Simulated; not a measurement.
# Tl8Rh4, a composed functional +U: a self-consistent calculation at fixed positions

Program: an electronic-structure code (development build), plane waves with its own PAW datasets. The cell is a known structure type with other elements put in, at an estimated volume. It was generated, and needn't be a real material.

## Input

Lengths are in Å, energies in eV and positions fractional. Keys for the starting density, mixing and convergence are left out.

```yaml
crystal:
  lattice:
    - [6.039427, 0.0, 0.0]
    - [0.0, 7.763688, 0.0]
    - [-1.44781, 0.0, 6.030562]
  atoms:
    - { symbol: Tl, position: [0.017, 0.085, 0.269] }
    - { symbol: Tl, position: [0.983, 0.585, 0.231] }
    - { symbol: Tl, position: [0.983, 0.915, 0.731] }
    - { symbol: Tl, position: [0.017, 0.415, 0.769] }
    - { symbol: Tl, position: [0.54, 0.332, 0.263] }
    - { symbol: Tl, position: [0.46, 0.832, 0.237] }
    - { symbol: Tl, position: [0.46, 0.668, 0.737] }
    - { symbol: Tl, position: [0.54, 0.168, 0.763] }
    - { symbol: Rh, position: [0.236, 0.628, 0.997] }
    - { symbol: Rh, position: [0.764, 0.128, 0.503] }
    - { symbol: Rh, position: [0.764, 0.372, 0.003] }
    - { symbol: Rh, position: [0.236, 0.872, 0.497] }
kpoints:
  mp_grid: { grid: [3, 3, 3], shift: [0.0, 0.0, 0.5] }
magnetization:
  spin_polarized: false
scf:
  occupations: { method: fermi_dirac }
  lower_state_search: "off"
hamiltonian:
  pseudopotentials: { kind: paw }
  xc: { exchange: r2scan, correlation: pbe }
  hubbard:
    projectors: all-electron-ortho-atomic
    sites: [{ species: Rh, l: d, u_eff: 2.44 }]
basis:
  ecutwfc: 500
```

## Result

- Free energy: -117297.9618 eV per cell, -9774.8302 eV per atom (its zero depends on the PAW datasets)
- Energy extrapolated to zero smearing: -117297.8766 eV per cell
- Valence electrons: 172
- k-points at the start of the run: 10
- Spin: not polarised

Electrons near each atom are the smooth valence density's integral over a sphere (radii in Å: Tl 1.40, Rh 1.40). The spheres may overlap, only waves up to 11 Å⁻¹ are summed, and the values aren't ionic charges.

| Atom | Electrons |
|---|---|
| Tl 1 | 11.57 |
| Tl 2 | 11.57 |
| Tl 3 | 11.57 |
| Tl 4 | 11.57 |
| Tl 5 | 11.57 |
| Tl 6 | 11.57 |
| Tl 7 | 11.57 |
| Tl 8 | 11.57 |
| Rh 9 | 17.00 |
| Rh 10 | 17.00 |
| Rh 11 | 17.00 |
| Rh 12 | 17.00 |

Eigenvalues of the Hubbard occupation matrices (for one spin):

- Rh 9 4d: 0.81 0.84 0.90 0.92 0.93
- Rh 10 4d: 0.81 0.84 0.90 0.92 0.93
- Rh 11 4d: 0.81 0.84 0.90 0.92 0.93
- Rh 12 4d: 0.81 0.84 0.90 0.92 0.93

Long-wave Fourier components of the smooth valence density, as its integral over the cell times exp(-iG·r), in electrons:

| h k l | d, Å | Re | Im |
|---|---|---|---|
| 1 0 0 | 5.873 | 6.39 | 0.00 |
| 0 1 1 | 4.763 | -41.8 | 0.00 |
| 0 1 -1 | 4.763 | -41.8 | 0.00 |
| 1 1 0 | 4.684 | 46.7 | 0.00 |
| 1 -1 0 | 4.684 | -46.7 | 0.00 |
| 1 1 -1 | 4.086 | 0.12 | 0.00 |
| 1 -1 -1 | 4.086 | 0.12 | 0.00 |
| 0 2 0 | 3.882 | -3.11 | 0.00 |
| 1 1 1 | 3.405 | -14.5 | 0.00 |
| 1 -1 1 | 3.405 | -14.5 | 0.00 |
| 0 2 1 | 3.264 | 0.45 | 0.00 |
| 0 2 -1 | 3.264 | -0.45 | 0.00 |
| 1 2 0 | 3.238 | 28.9 | 0.00 |
| 1 -2 0 | 3.238 | 28.9 | 0.00 |

This state isn't known to be the ground state.
